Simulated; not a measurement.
# Ta2I4O2, PBE: a self-consistent calculation at fixed positions

Program: an electronic-structure code (development build), plane waves with its own PAW datasets. The cell is a slab in vacuum. It was generated, and needn't be a real material.

## Input

Lengths are in Å, energies in eV and positions fractional. Keys for the starting density, mixing and convergence are left out.

```yaml
crystal:
  lattice:
    - [3.976005, 0.0, 0.0]
    - [0.097262, -7.739814, 0.0]
    - [0.0, 0.0, 19.115734]
  atoms:
    - { symbol: Ta, position: [0.523195, 0.99746, 0.34175] }
    - { symbol: Ta, position: [0.511576, 0.580272, 0.340219] }
    - { symbol: I, position: [0.04505, 0.973416, 0.049487] }
    - { symbol: I, position: [0.527297, 0.276298, 0.242982] }
    - { symbol: I, position: [0.051834, 0.470942, 0.072224] }
    - { symbol: I, position: [0.534788, 0.769515, 0.21816] }
    - { symbol: O, position: [0.024186, 0.985425, 0.336867] }
    - { symbol: O, position: [0.014352, 0.580159, 0.341118] }
kpoints:
  mp_grid: { grid: [5, 3, 1], shift: [0.5, 0.0, 0.0] }
magnetization:
  spin_polarized: false
scf:
  occupations: { method: gaussian, width: 0.0101 }
  lower_state_search: "off"
hamiltonian:
  pseudopotentials: { kind: paw }
  xc: pbe
basis:
  ecutwfc: 420
```

## Result

- Free energy: -51049.3935 eV per cell, -6381.1742 eV per atom (its zero depends on the PAW datasets)
- Energy extrapolated to zero smearing: -51049.3925 eV per cell
- Valence electrons: 106
- k-points at the start of the run: 8
- Spin: not polarised

Electrons near each atom are the smooth valence density's integral over a sphere (radii in Å: Ta 1.40, I 1.40, O 0.95). The spheres may overlap, only waves up to 11 Å⁻¹ are summed, and the values aren't ionic charges.

| Atom | Electrons |
|---|---|
| Ta 1 | 11.10 |
| Ta 2 | 11.14 |
| I 3 | 14.90 |
| I 4 | 15.05 |
| I 5 | 14.91 |
| I 6 | 15.03 |
| O 7 | 5.69 |
| O 8 | 5.69 |

Long-wave Fourier components of the smooth valence density, as the integral over the cell of the density times exp(-iG·r), in electrons:

| h k l | d, Å | Re | Im |
|---|---|---|---|
| 0 0 1 | 19.116 | 15.2 | -77.0 |
| 0 0 2 | 9.558 | -22.8 | 2.62 |
| 0 1 0 | 7.740 | 1.54 | 8.94 |
| 0 1 1 | 7.174 | 6.84 | -1.75 |
| 0 1 -1 | 7.174 | -6.90 | -3.50 |
| 0 0 3 | 6.372 | 34.4 | -3.64 |
| 0 1 2 | 6.015 | -1.42 | 2.10 |
| 0 1 -2 | 6.015 | 6.89 | -6.41 |
| 0 1 3 | 4.919 | 9.16 | 4.23 |
| 0 1 -3 | 4.919 | 3.67 | 1.57 |
| 0 0 4 | 4.779 | 4.72 | -36.9 |
| 0 1 4 | 4.066 | 3.56 | -7.43 |
| 0 1 -4 | 4.066 | 6.47 | -6.63 |
| 1 0 0 | 3.976 | -6.88 | -2.09 |

This state isn't known to be the ground state.
